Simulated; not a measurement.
# Be2Cl6Fe2, PBEsol: a self-consistent calculation at fixed positions

Program: an electronic-structure code (development build), plane waves with its own PAW datasets. The cell is a known structure type with other elements put in, at an estimated volume. It was generated, and needn't be a real material.

## Input

Lengths are in Å, energies in eV and positions fractional. Keys for the starting density, mixing and convergence are left out.

```yaml
crystal:
  lattice:
    - [3.30593, 5.726038, 0.0]
    - [-3.30593, 5.726038, 0.0]
    - [0.0, 0.0, 5.511403]
  atoms:
    - { symbol: Be, position: [0.3333, 0.3334, 0.75] }
    - { symbol: Be, position: [0.6666, 0.6667, 0.25] }
    - { symbol: Cl, position: [0.15754, 0.15754, 0.25] }
    - { symbol: Cl, position: [0.84246, 0.31508, 0.75] }
    - { symbol: Cl, position: [0.68492, 0.15754, 0.25] }
    - { symbol: Cl, position: [0.84246, 0.84246, 0.75] }
    - { symbol: Cl, position: [0.15754, 0.68492, 0.25] }
    - { symbol: Cl, position: [0.31508, 0.84246, 0.75] }
    - { symbol: Fe, position: [0.0, 0.0, 0.0] }
    - { symbol: Fe, position: [0.0, 0.0, 0.5] }
kpoints:
  mp_grid: { grid: [3, 3, 3], shift: [0.0, 0.0, 0.0] }
magnetization:
  spin_polarized: false
scf:
  occupations: { method: fermi_dirac }
  lower_state_search: "off"
hamiltonian:
  pseudopotentials: { kind: paw }
  xc: pbesol
basis:
  ecutwfc: 420
```

## Result

- Free energy: -15442.1770 eV per cell, -1544.2177 eV per atom (its zero depends on the PAW datasets)
- Energy extrapolated to zero smearing: -15442.0345 eV per cell
- Valence electrons: 78
- k-points at the start of the run: 8
- Spin: not polarised

Electrons near each atom are the smooth valence density's integral over a sphere (radii in Å: Be 1.31, Cl 1.28, Fe 1.40). The spheres may overlap, only waves up to 11 Å⁻¹ are summed, and the values aren't ionic charges.

| Atom | Electrons |
|---|---|
| Be 1 | 0.92 |
| Be 2 | 0.92 |
| Cl 3 | 6.23 |
| Cl 4 | 6.23 |
| Cl 5 | 6.23 |
| Cl 6 | 6.23 |
| Cl 7 | 6.23 |
| Cl 8 | 6.23 |
| Fe 9 | 16.18 |
| Fe 10 | 16.18 |

Long-wave Fourier components of the smooth valence density, as its integral over the cell times exp(-iG·r), in electrons:

| h k l | d, Å | Re | Im |
|---|---|---|---|
| 0 1 0 | 5.726 | 35.5 | 0.00 |
| 1 0 0 | 5.726 | 35.5 | 0.00 |
| 1 1 0 | 5.726 | 35.5 | 0.00 |
| 0 1 1 | 3.971 | -5.77 | 0.00 |
| 0 1 -1 | 3.971 | 5.77 | 0.00 |
| 1 0 1 | 3.971 | -5.77 | 0.00 |
| 1 0 -1 | 3.971 | 5.77 | 0.00 |
| 1 1 1 | 3.971 | 5.77 | 0.00 |
| 1 1 -1 | 3.971 | -5.77 | 0.00 |
| 1 -1 0 | 3.306 | 17.1 | 0.00 |
| 1 2 0 | 3.306 | 17.1 | 0.00 |
| 2 1 0 | 3.306 | 17.1 | 0.00 |
| 0 2 0 | 2.863 | 12.5 | 0.00 |
| 2 0 0 | 2.863 | 12.5 | 0.00 |

This state isn't known to be the ground state.
